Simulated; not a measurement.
# Ba2P2Ag2, PBE: a self-consistent calculation at fixed positions

Program: an electronic-structure code (development build), plane waves with its own PAW datasets. The cell is strained, with displaced atoms. It was generated, and needn't be a real material.

## Input

Lengths are in Å, energies in eV and positions fractional. Keys for the starting density, mixing and convergence are left out.

```yaml
crystal:
  lattice:
    - [2.236568, 3.867656, 0.003556]
    - [-2.243381, 3.871589, -0.002962]
    - [0.012799, 0.000673, 8.796572]
  atoms:
    - { symbol: Ba, position: [0.050952, 0.969028, 0.004651] }
    - { symbol: Ba, position: [0.022054, 0.949527, 0.485654] }
    - { symbol: P, position: [0.318811, 0.33871, 0.284252] }
    - { symbol: P, position: [0.669643, 0.686702, 0.74887] }
    - { symbol: Ag, position: [0.346404, 0.362002, 0.762987] }
    - { symbol: Ag, position: [0.754697, 0.625223, 0.259027] }
kpoints:
  mp_grid: { grid: [5, 5, 2], shift: [0.0, 0.0, 0.5] }
magnetization:
  spin_polarized: false
scf:
  occupations: { method: gaussian, width: 0.0318 }
  lower_state_search: "off"
hamiltonian:
  pseudopotentials: { kind: paw }
  xc: pbe
basis:
  ecutwfc: 420
```

## Result

- Free energy: -28595.1780 eV per cell, -4765.8630 eV per atom (its zero depends on the PAW datasets)
- Energy extrapolated to zero smearing: -28595.1780 eV per cell
- Valence electrons: 68
- k-points at the start of the run: 25
- Spin: not polarised

Electrons near each atom are the smooth valence density's integral over a sphere (radii in Å: Ba 1.40, P 1.39, Ag 1.40). The spheres may overlap, only waves up to 11 Å⁻¹ are summed, and the values aren't ionic charges.

| Atom | Electrons |
|---|---|
| Ba 1 | 7.38 |
| Ba 2 | 7.44 |
| P 3 | 4.71 |
| P 4 | 4.46 |
| Ag 5 | 18.15 |
| Ag 6 | 18.29 |

Long-wave Fourier components of the smooth valence density, as the integral over the cell of the density times exp(-iG·r), in electrons:

| h k l | d, Å | Re | Im |
|---|---|---|---|
| 0 0 1 | 8.796 | -0.56 | -0.91 |
| 0 0 2 | 4.398 | -25.5 | 6.34 |
| 0 1 0 | 3.880 | -12.8 | 1.96 |
| 1 0 0 | 3.874 | -0.73 | 0.20 |
| 1 1 0 | 3.870 | -7.89 | 4.58 |
| 0 1 -1 | 3.553 | -16.1 | -2.16 |
| 1 0 1 | 3.549 | 20.3 | -11.1 |
| 0 1 1 | 3.547 | 16.6 | -0.87 |
| 1 1 1 | 3.542 | -18.4 | 5.71 |
| 1 0 -1 | 3.542 | -21.6 | 7.06 |
| 1 1 -1 | 3.542 | 19.6 | -6.00 |
| 0 0 3 | 2.932 | 0.15 | -1.27 |
| 0 1 -2 | 2.913 | 23.2 | 4.29 |
| 1 0 2 | 2.911 | 15.2 | -4.76 |

This state isn't known to be the ground state.
